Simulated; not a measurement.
# Ni3Er3In3, r2SCAN +U: a self-consistent calculation at fixed positions

Program: an electronic-structure code (development build), plane waves with its own PAW datasets. The cell is a known structure type with other elements put in, then strained and with its atoms displaced. It was generated, and needn't be a real material.

## Input

Lengths are in Å, energies in eV and positions fractional. Keys for the starting density, mixing and convergence are left out.

```yaml
crystal:
  lattice:
    - [7.384848, -0.017541, 0.003351]
    - [-3.707615, 6.232241, -0.157144]
    - [0.001678, -0.08989, 3.843168]
  atoms:
    - { symbol: Ni, position: [0.307111, 0.666704, 0.012843] }
    - { symbol: Ni, position: [0.702361, 0.344951, 0.002858] }
    - { symbol: Er, position: [0.565614, 0.973626, 0.474672] }
    - { symbol: Er, position: [0.405968, 0.398284, 0.465607] }
    - { symbol: Er, position: [0.990674, 0.585172, 0.515687] }
    - { symbol: Ni, position: [0.001486, 0.007314, 0.498938] }
    - { symbol: In, position: [0.259318, 0.995978, 0.005692] }
    - { symbol: In, position: [0.743142, 0.758753, 0.072411] }
    - { symbol: In, position: [0.003042, 0.259389, 0.997948] }
kpoints:
  mp_grid: { grid: [3, 3, 5], shift: [0.5, 0.0, 0.5] }
magnetization:
  spin_polarized: false
scf:
  occupations: { method: fermi_dirac, width: 0.0237 }
hamiltonian:
  pseudopotentials: { kind: paw }
  xc: r2scan
  hubbard:
    projectors: all-electron-ortho-atomic
    sites: [{ species: Ni, l: d, u_eff: 3.99 }]
basis:
  ecutwfc: 500
```

## Result

- Free energy: -70658.7262 eV per cell, -7850.9696 eV per atom (its zero depends on the PAW datasets)
- Energy extrapolated to zero smearing: -70658.6409 eV per cell
- Valence electrons: 159
- k-points at the start of the run: 23
- Spin: not polarised

Electrons near each atom are the smooth valence density's integral over a sphere (radii in Å: Ni 1.38, Er 1.40, In 1.40). The spheres may overlap, only waves up to 11 Å⁻¹ are summed, and the values aren't ionic charges.

| Atom | Electrons |
|---|---|
| Ni 1 | 17.79 |
| Ni 2 | 17.71 |
| Er 3 | 20.06 |
| Er 4 | 19.99 |
| Er 5 | 20.04 |
| Ni 6 | 17.83 |
| In 7 | 11.68 |
| In 8 | 11.64 |
| In 9 | 11.69 |

Eigenvalues of the Hubbard occupation matrices (for one spin):

- Ni 1 3d: 0.87 0.89 0.91 0.92 0.93
- Ni 2 3d: 0.88 0.90 0.91 0.92 0.94
- Ni 6 3d: 0.87 0.88 0.92 0.93 0.95

Long-wave Fourier components of the smooth valence density, as its integral over the cell times exp(-iG·r), in electrons:

| h k l | d, Å | Re | Im |
|---|---|---|---|
| 1 -1 0 | 6.363 | -7.70 | 0.40 |
| 1 0 0 | 6.336 | 1.43 | -1.96 |
| 0 1 0 | 6.218 | -3.09 | 1.71 |
| 0 0 1 | 3.840 | -7.63 | -10.5 |
| 2 -1 0 | 3.692 | 14.8 | -13.3 |
| 1 -2 0 | 3.622 | 18.5 | 20.1 |
| 1 1 0 | 3.607 | 9.27 | 6.39 |
| 0 1 -1 | 3.340 | -13.5 | 0.13 |
| 1 -1 1 | 3.325 | -13.1 | -4.26 |
| 1 0 -1 | 3.319 | -6.69 | -6.33 |
| 1 -1 -1 | 3.251 | -18.4 | 6.26 |
| 1 0 1 | 3.249 | -3.70 | 7.97 |
| 0 1 1 | 3.199 | -9.15 | -1.68 |
| 2 -2 0 | 3.182 | 27.0 | 1.95 |

This state isn't known to be the ground state.
